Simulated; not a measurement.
# O12Ni2Mo2Sr4, r2SCAN: a self-consistent calculation at fixed positions

Program: an electronic-structure code (development build), plane waves with its own PAW datasets. The cell is strained, with displaced atoms. It was generated, and needn't be a real material.

## Input

Lengths are in Å, energies in eV and positions fractional. Keys for the starting density, mixing and convergence are left out.

```yaml
crystal:
  lattice:
    - [-2.898335, 8.227554, 4.076309]
    - [5.852537, 0.036677, -0.038069]
    - [2.971689, 2.673546, -3.879321]
  atoms:
    - { symbol: O, position: [0.148945, 0.255259, 0.630085] }
    - { symbol: O, position: [0.626475, 0.236054, 0.125059] }
    - { symbol: O, position: [0.371974, 0.738212, 0.862087] }
    - { symbol: O, position: [0.87799, 0.771674, 0.354402] }
    - { symbol: Ni, position: [0.245027, 0.512629, 0.230661], spin: 2.0 }
    - { symbol: Ni, position: [0.75474, 0.495312, 0.749869], spin: -2.0 }
    - { symbol: Mo, position: [0.01216, 0.99726, 0.979257], spin: 2.0 }
    - { symbol: Mo, position: [0.516295, 0.015527, 0.518766], spin: -2.0 }
    - { symbol: Sr, position: [0.371331, 0.239698, 0.904245] }
    - { symbol: Sr, position: [0.847454, 0.226401, 0.376792] }
    - { symbol: Sr, position: [0.126055, 0.736297, 0.647199] }
    - { symbol: Sr, position: [0.628995, 0.752086, 0.158958] }
    - { symbol: O, position: [0.109541, 0.265848, 0.121645] }
    - { symbol: O, position: [0.596729, 0.264451, 0.61774] }
    - { symbol: O, position: [0.126215, 0.78817, 0.119365] }
    - { symbol: O, position: [0.639975, 0.810115, 0.606896] }
    - { symbol: O, position: [0.379918, 0.726821, 0.410686] }
    - { symbol: O, position: [0.884404, 0.739675, 0.937252] }
    - { symbol: O, position: [0.372575, 0.211205, 0.364911] }
    - { symbol: O, position: [0.852273, 0.227924, 0.875056] }
kpoints:
  mp_grid: { grid: [2, 4, 4], shift: [0.0, 0.5, 0.5] }
magnetization:
  spin_polarized: true
scf:
  occupations: { method: methfessel_paxton, width: 0.0822 }
hamiltonian:
  pseudopotentials: { kind: paw }
  xc: r2scan
basis:
  ecutwfc: 500
```

## Result

- Free energy: -42684.8327 eV per cell, -2134.2416 eV per atom (its zero depends on the PAW datasets)
- Energy extrapolated to zero smearing: -42684.8327 eV per cell
- Valence electrons: 176
- k-points at the start of the run: 16
- Spin: collinear
- Total spin moment of the cell: about 0.0 μB

Electrons near each atom are the smooth valence density's integral over a sphere (radii in Å: O 0.95, Ni 1.38, Mo 1.40, Sr 1.40). The spheres may overlap, only waves up to 11 Å⁻¹ are summed, and the values aren't ionic charges. The spin moments are the program's own, from other spheres that don't overlap.

| Atom | Electrons | Spin moment, μB |
|---|---|---|
| O 1 | 5.75 | 0.03 |
| O 2 | 5.76 | -0.03 |
| O 3 | 5.75 | 0.03 |
| O 4 | 5.74 | -0.04 |
| Ni 5 | 17.79 | 1.59 |
| Ni 6 | 17.81 | -1.56 |
| Mo 7 | 13.99 | 0.00 |
| Mo 8 | 13.92 | 0.00 |
| Sr 9 | 8.04 | 0.00 |
| Sr 10 | 8.10 | 0.00 |
| Sr 11 | 8.03 | 0.00 |
| Sr 12 | 8.05 | 0.00 |
| O 13 | 5.71 | 0.04 |
| O 14 | 5.83 | -0.03 |
| O 15 | 5.87 | 0.03 |
| O 16 | 5.83 | -0.03 |
| O 17 | 5.68 | 0.05 |
| O 18 | 5.83 | -0.02 |
| O 19 | 5.73 | 0.03 |
| O 20 | 5.72 | -0.06 |

Long-wave Fourier components of the smooth valence density, as its integral over the cell times exp(-iG·r), in electrons:

| h k l | d, Å | Re | Im |
|---|---|---|---|
| 1 0 0 | 9.093 | -0.70 | 0.87 |
| 0 1 1 | 4.913 | -0.20 | 0.34 |
| 1 -1 0 | 4.830 | -3.40 | -0.79 |
| 1 -1 -1 | 4.715 | -8.45 | 0.02 |
| 0 1 0 | 4.653 | -5.81 | -0.49 |
| 0 0 1 | 4.635 | 2.79 | -0.23 |
| 2 0 0 | 4.547 | -14.6 | -3.21 |
| 1 0 1 | 4.395 | -1.62 | -4.10 |
| 1 1 1 | 4.014 | 44.4 | 1.45 |
| 2 -1 0 | 3.961 | 44.0 | -3.76 |
| 1 0 -1 | 3.907 | 44.4 | -3.18 |
| 2 -1 -1 | 3.708 | -2.03 | -3.75 |
| 1 1 0 | 3.684 | 0.78 | 6.40 |
| 2 0 1 | 3.510 | -0.92 | 2.91 |

This state isn't known to be the ground state.
